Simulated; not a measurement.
# Pd3Nd3Pb3, PBE: a self-consistent calculation at fixed positions

Program: an electronic-structure code (development build), plane waves with its own PAW datasets. The cell is a known structure type with other elements put in, then strained and with its atoms displaced. It was generated, and needn't be a real material.

## Input

Lengths are in Å, energies in eV and positions fractional. Keys for the starting density, mixing and convergence are left out.

```yaml
crystal:
  lattice:
    - [7.872785, 0.046835, -0.094536]
    - [-3.895832, 6.728737, 0.164398]
    - [-0.046792, 0.066944, 3.89976]
  atoms:
    - { symbol: Pd, position: [0.359203, 0.672902, 0.003638] }
    - { symbol: Pd, position: [0.728636, 0.375854, 0.988835] }
    - { symbol: Nd, position: [0.601861, 0.97338, 0.534288] }
    - { symbol: Nd, position: [0.437538, 0.433061, 0.420412] }
    - { symbol: Nd, position: [0.032723, 0.628523, 0.528975] }
    - { symbol: Pb, position: [0.272113, 0.007105, 0.967904] }
    - { symbol: Pb, position: [0.736564, 0.732026, 0.022911] }
    - { symbol: Pb, position: [0.992274, 0.227899, 0.973741] }
    - { symbol: Pd, position: [0.974196, 0.98434, 0.50391] }
kpoints:
  mp_grid: { grid: [3, 3, 5], shift: [0.5, 0.0, 0.0] }
magnetization:
  spin_polarized: false
scf:
  occupations: { method: fermi_dirac }
  lower_state_search: "off"
hamiltonian:
  pseudopotentials: { kind: paw }
  xc: pbe
basis:
  ecutwfc: 420
```

## Result

- Free energy: -78630.3349 eV per cell, -8736.7039 eV per atom (its zero depends on the PAW datasets)
- Energy extrapolated to zero smearing: -78629.4187 eV per cell
- Valence electrons: 138
- k-points at the start of the run: 23
- Spin: not polarised

Electrons near each atom are the smooth valence density's integral over a sphere (radii in Å: Pd 1.40, Nd 1.40, Pb 1.40). The spheres may overlap, only waves up to 11 Å⁻¹ are summed, and the values aren't ionic charges.

| Atom | Electrons |
|---|---|
| Pd 1 | 17.44 |
| Pd 2 | 17.31 |
| Nd 3 | 11.64 |
| Nd 4 | 11.65 |
| Nd 5 | 11.60 |
| Pb 6 | 12.16 |
| Pb 7 | 12.38 |
| Pb 8 | 12.21 |
| Pd 9 | 17.52 |

Long-wave Fourier components of the smooth valence density, as its integral over the cell times exp(-iG·r), in electrons:

| h k l | d, Å | Re | Im |
|---|---|---|---|
| 1 0 0 | 6.837 | 4.25 | 7.03 |
| 1 -1 0 | 6.762 | 6.14 | 4.22 |
| 0 1 0 | 6.749 | 2.20 | 9.76 |
| 2 -1 0 | 3.935 | 14.5 | -1.52 |
| 1 1 0 | 3.927 | 22.4 | -10.6 |
| 0 0 1 | 3.897 | 17.2 | 2.36 |
| 1 -2 0 | 3.885 | 19.0 | 3.11 |
| 1 -1 -1 | 3.434 | -13.2 | 6.98 |
| 0 1 1 | 3.427 | -14.6 | 2.68 |
| 2 0 0 | 3.418 | 3.64 | 10.0 |
| 1 0 -1 | 3.391 | -10.7 | -4.22 |
| 2 -2 0 | 3.381 | 1.84 | 6.48 |
| 1 0 1 | 3.381 | -11.6 | 5.87 |
| 0 2 0 | 3.374 | 9.24 | 0.35 |

This state isn't known to be the ground state.
